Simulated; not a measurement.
# S4Tl3Ta, PBE: a self-consistent calculation at fixed positions

Program: an electronic-structure code (development build), plane waves with its own PAW datasets. The cell is strained, with displaced atoms. It was generated, and needn't be a real material.

## Input

Lengths are in Å, energies in eV and positions fractional. Keys for the starting density, mixing and convergence are left out.

```yaml
crystal:
  lattice:
    - [-3.831355, 3.816729, 3.780165]
    - [3.889217, -3.853414, 3.874712]
    - [3.813905, 3.835964, -3.81685]
  atoms:
    - { symbol: S, position: [0.359883, 0.368664, 0.357439] }
    - { symbol: S, position: [0.645692, 0.993915, 0.006503] }
    - { symbol: S, position: [0.99958, 0.992728, 0.638899] }
    - { symbol: S, position: [0.003397, 0.644027, 0.018071] }
    - { symbol: Tl, position: [0.992296, 0.500192, 0.512726] }
    - { symbol: Tl, position: [0.510572, 0.015606, 0.509078] }
    - { symbol: Tl, position: [0.509941, 0.518265, 0.001684] }
    - { symbol: Ta, position: [0.001859, 0.008353, 0.996329] }
kpoints:
  mp_grid: { grid: [4, 4, 4], shift: [0.0, 0.0, 0.5] }
magnetization:
  spin_polarized: false
scf:
  occupations: { method: methfessel_paxton, width: 0.0354 }
  lower_state_search: "off"
hamiltonian:
  pseudopotentials: { kind: paw }
  xc: pbe
basis:
  ecutwfc: 420
```

## Result

- Free energy: -47877.9632 eV per cell, -5984.7454 eV per atom (its zero depends on the PAW datasets)
- Energy extrapolated to zero smearing: -47877.9632 eV per cell
- Valence electrons: 76
- k-points at the start of the run: 32
- Spin: not polarised

Electrons near each atom are the smooth valence density's integral over a sphere (radii in Å: S 1.32, Tl 1.40, Ta 1.40). The spheres may overlap, only waves up to 11 Å⁻¹ are summed, and the values aren't ionic charges.

| Atom | Electrons |
|---|---|
| S 1 | 5.26 |
| S 2 | 5.30 |
| S 3 | 5.31 |
| S 4 | 5.22 |
| Tl 5 | 11.15 |
| Tl 6 | 11.15 |
| Tl 7 | 11.16 |
| Ta 8 | 11.16 |

Long-wave Fourier components of the smooth valence density, as the integral over the cell of the density times exp(-iG·r), in electrons:

| h k l | d, Å | Re | Im |
|---|---|---|---|
| 0 1 0 | 5.471 | 3.08 | 0.28 |
| 1 -1 0 | 5.441 | 3.50 | 0.37 |
| 0 1 -1 | 5.438 | 3.01 | 1.21 |
| 0 0 1 | 5.417 | 3.25 | 0.74 |
| 1 0 -1 | 5.389 | 3.24 | -0.87 |
| 1 0 0 | 5.386 | 3.35 | 1.72 |
| 1 -1 -1 | 3.851 | 24.7 | 2.41 |
| 1 1 -1 | 3.827 | 23.9 | -2.12 |
| 1 -1 1 | 3.826 | 24.9 | 0.84 |
| 1 -2 0 | 3.163 | -1.74 | 5.89 |
| 0 2 -1 | 3.156 | -1.85 | -8.92 |
| 1 -2 1 | 3.150 | -1.02 | 8.50 |
| 0 1 1 | 3.144 | -1.41 | 8.65 |
| 1 1 0 | 3.131 | -1.59 | 6.62 |

This state isn't known to be the ground state.
